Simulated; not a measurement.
# P2Si4Li4, PBE: a self-consistent calculation at fixed positions

Program: an electronic-structure code (development build), plane waves with its own PAW datasets. The cell is a known structure type with other elements put in, then strained and with its atoms displaced. It was generated, and needn't be a real material.

## Input

Lengths are in Å, energies in eV and positions fractional. Keys for the starting density, mixing and convergence are left out.

```yaml
crystal:
  lattice:
    - [4.848442, 0.000973, -0.003105]
    - [0.000973, 4.847399, 0.000145]
    - [-0.00533, 0.000248, 8.315532]
  atoms:
    - { symbol: P, position: [0.007713, 0.50469, 0.213838] }
    - { symbol: P, position: [0.503025, 0.994936, 0.777349] }
    - { symbol: Si, position: [0.24108, 0.509162, 0.045071] }
    - { symbol: Si, position: [0.496211, 0.765834, 0.954486] }
    - { symbol: Si, position: [0.760226, 0.495666, 0.051187] }
    - { symbol: Si, position: [0.507653, 0.254673, 0.948672] }
    - { symbol: Li, position: [0.004713, 0.006609, 0.500773] }
    - { symbol: Li, position: [0.500369, 0.496285, 0.502606] }
    - { symbol: Li, position: [0.494565, 0.998785, 0.210368] }
    - { symbol: Li, position: [0.992434, 0.497885, 0.780621] }
kpoints:
  mp_grid: { grid: [4, 4, 2], shift: [0.0, 0.0, 0.5] }
magnetization:
  spin_polarized: false
scf:
  occupations: { method: fermi_dirac }
  lower_state_search: "off"
hamiltonian:
  pseudopotentials: { kind: paw }
  xc: pbe
basis:
  ecutwfc: 420
```

## Result

- Free energy: -4859.7397 eV per cell, -485.9740 eV per atom (its zero depends on the PAW datasets)
- Energy extrapolated to zero smearing: -4859.6846 eV per cell
- Valence electrons: 38
- k-points at the start of the run: 16
- Spin: not polarised

Electrons near each atom are the smooth valence density's integral over a sphere (radii in Å: P 1.39, Si 1.40, Li 1.40). The spheres may overlap, only waves up to 11 Å⁻¹ are summed, and the values aren't ionic charges.

| Atom | Electrons |
|---|---|
| P 1 | 5.47 |
| P 2 | 5.29 |
| Si 3 | 5.18 |
| Si 4 | 5.06 |
| Si 5 | 5.14 |
| Si 6 | 5.02 |
| Li 7 | 2.30 |
| Li 8 | 2.30 |
| Li 9 | 2.64 |
| Li 10 | 2.59 |

Long-wave Fourier components of the smooth valence density, as its integral over the cell times exp(-iG·r), in electrons:

| h k l | d, Å | Re | Im |
|---|---|---|---|
| 0 0 1 | 8.316 | 10.7 | 0.15 |
| 1 0 0 | 4.848 | -4.69 | -0.08 |
| 0 1 0 | 4.847 | -4.83 | 0.12 |
| 1 0 -1 | 4.191 | -3.57 | 3.30 |
| 0 1 1 | 4.188 | -3.96 | 3.42 |
| 0 1 -1 | 4.188 | -4.21 | -2.90 |
| 1 0 1 | 4.186 | -4.21 | -3.18 |
| 0 0 2 | 4.158 | 2.07 | -0.64 |
| 1 1 0 | 3.429 | -4.92 | -0.15 |
| 1 -1 0 | 3.427 | -5.42 | 0.02 |
| 1 1 -1 | 3.171 | -5.41 | 0.05 |
| 1 -1 -1 | 3.170 | -5.67 | 0.00 |
| 1 1 1 | 3.169 | -5.13 | 0.11 |
| 1 -1 1 | 3.168 | -5.77 | 0.09 |

This state isn't known to be the ground state.
